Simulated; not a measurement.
# Cl6GeRb, r2SCAN: a self-consistent calculation at fixed positions

Program: an electronic-structure code (development build), plane waves with its own PAW datasets. The cell is a crystal's, with a point defect. It was generated, and needn't be a real material.

## Input

Lengths are in Å, energies in eV and positions fractional. Keys for the starting density, mixing and convergence are left out.

```yaml
crystal:
  lattice:
    - [0.01283, 5.11587, 5.104423]
    - [5.12754, 0.005932, 5.111321]
    - [5.116648, 5.111876, 0.016824]
  atoms:
    - { symbol: Cl, position: [0.733005, 0.266521, 0.23898] }
    - { symbol: Cl, position: [0.253869, 0.755974, 0.247285] }
    - { symbol: Cl, position: [0.266544, 0.737256, 0.749179] }
    - { symbol: Cl, position: [0.745784, 0.240497, 0.76923] }
    - { symbol: Cl, position: [0.251315, 0.250118, 0.749006] }
    - { symbol: Cl, position: [0.730615, 0.744264, 0.28876] }
    - { symbol: Ge, position: [0.503467, 0.519465, 0.498983] }
    - { symbol: Rb, position: [0.235103, 0.253082, 0.263771] }
kpoints:
  mp_grid: { grid: [3, 3, 3], shift: [0.5, 0.5, 0.5] }
magnetization:
  spin_polarized: false
scf:
  occupations: { method: gaussian, width: 0.1161 }
  lower_state_search: "off"
hamiltonian:
  pseudopotentials: { kind: paw }
  xc: r2scan
basis:
  ecutwfc: 500
```

## Result

- Free energy: -14089.2496 eV per cell, -1761.1562 eV per atom (its zero depends on the PAW datasets)
- Energy extrapolated to zero smearing: -14089.2169 eV per cell
- Valence electrons: 65
- k-points at the start of the run: 14
- Spin: not polarised

Electrons near each atom are the smooth valence density's integral over a sphere (radii in Å: Cl 1.28, Ge 1.40, Rb 1.40). The spheres may overlap, only waves up to 11 Å⁻¹ are summed, and the values aren't ionic charges.

| Atom | Electrons |
|---|---|
| Cl 1 | 6.03 |
| Cl 2 | 6.06 |
| Cl 3 | 6.11 |
| Cl 4 | 6.04 |
| Cl 5 | 6.02 |
| Cl 6 | 6.14 |
| Ge 7 | 12.50 |
| Rb 8 | 7.44 |

Long-wave Fourier components of the smooth valence density, as its integral over the cell times exp(-iG·r), in electrons:

| h k l | d, Å | Re | Im |
|---|---|---|---|
| 1 1 1 | 5.913 | -11.1 | 8.56 |
| 0 1 0 | 5.904 | -13.0 | -5.43 |
| 1 0 0 | 5.893 | -13.8 | -6.67 |
| 0 0 1 | 5.887 | -13.1 | -6.78 |
| 0 1 1 | 5.116 | 16.0 | -2.50 |
| 1 0 1 | 5.111 | 15.9 | 0.09 |
| 1 1 0 | 5.099 | 16.0 | -2.97 |
| 1 2 1 | 3.620 | 6.32 | -3.02 |
| 1 1 2 | 3.616 | 6.37 | -2.99 |
| 1 -1 0 | 3.615 | 6.78 | 1.94 |
| 2 1 1 | 3.613 | 6.43 | -0.79 |
| 0 1 -1 | 3.606 | 6.75 | -3.12 |
| 1 0 -1 | 3.603 | 6.90 | -0.10 |
| 1 2 2 | 3.088 | -8.55 | -2.00 |

This state isn't known to be the ground state.
